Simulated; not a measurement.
# Ag2YInHg2Se2, r2SCAN: a self-consistent calculation at fixed positions

Program: an electronic-structure code (development build), plane waves with its own PAW datasets. The cell is a stack of two films. It was generated, and needn't be a real material.

## Input

Lengths are in Å, energies in eV and positions fractional. Keys for the starting density, mixing and convergence are left out.

```yaml
crystal:
  lattice:
    - [4.868737, 0.062795, -0.061278]
    - [2.379986, -3.989463, 0.055172]
    - [-0.153241, -0.24779, 11.661057]
  atoms:
    - { symbol: Ag, position: [0.618803, 0.201868, 0.157306] }
    - { symbol: Ag, position: [0.398728, 0.838256, 0.351759] }
    - { symbol: "Y", position: [0.010212, 0.533205, 0.239514] }
    - { symbol: In, position: [0.362922, 0.856924, 0.043233] }
    - { symbol: Hg, position: [0.866203, 0.742434, 0.596034] }
    - { symbol: Hg, position: [0.537147, 0.396066, 0.835303] }
    - { symbol: Se, position: [0.302199, 0.960712, 0.536815] }
    - { symbol: Se, position: [0.90638, 0.737841, 0.799305] }
kpoints:
  mp_grid: { grid: [4, 5, 2], shift: [0.0, 0.0, 0.5] }
magnetization:
  spin_polarized: false
scf:
  occupations: { method: fermi_dirac }
  lower_state_search: "off"
hamiltonian:
  pseudopotentials: { kind: paw }
  xc: r2scan
basis:
  ecutwfc: 500
```

## Result

- Free energy: -63290.0304 eV per cell, -7911.2538 eV per atom (its zero depends on the PAW datasets)
- Energy extrapolated to zero smearing: -63289.9648 eV per cell
- Valence electrons: 134
- k-points at the start of the run: 20
- Spin: not polarised

Electrons near each atom are the smooth valence density's integral over a sphere (radii in Å: Ag 1.40, Y 1.40, In 1.40, Hg 1.40, Se 1.40). The spheres may overlap, only waves up to 11 Å⁻¹ are summed, and the values aren't ionic charges.

| Atom | Electrons |
|---|---|
| Ag 1 | 18.16 |
| Ag 2 | 18.25 |
| Y 3 | 8.76 |
| In 4 | 11.34 |
| Hg 5 | 18.68 |
| Hg 6 | 18.52 |
| Se 7 | 15.21 |
| Se 8 | 15.09 |

Long-wave Fourier components of the smooth valence density, as its integral over the cell times exp(-iG·r), in electrons:

| h k l | d, Å | Re | Im |
|---|---|---|---|
| 0 0 1 | 11.650 | -4.59 | 2.11 |
| 0 0 2 | 5.825 | -11.6 | -5.27 |
| 1 0 0 | 4.210 | -21.0 | 3.60 |
| 1 1 0 | 4.116 | -3.91 | 4.39 |
| 0 1 0 | 4.017 | 10.1 | 28.7 |
| 1 0 -1 | 4.016 | 1.46 | -5.54 |
| 1 0 1 | 3.906 | -26.7 | 26.2 |
| 0 0 3 | 3.884 | -26.8 | 7.97 |
| 1 1 1 | 3.881 | 0.69 | 15.3 |
| 1 1 -1 | 3.880 | 37.3 | 20.9 |
| 0 1 1 | 3.848 | -26.4 | -37.7 |
| 0 1 -1 | 3.749 | -3.04 | -10.2 |
| 1 0 -2 | 3.485 | -16.2 | -7.31 |
| 0 1 2 | 3.374 | 17.1 | -5.27 |

This state isn't known to be the ground state.
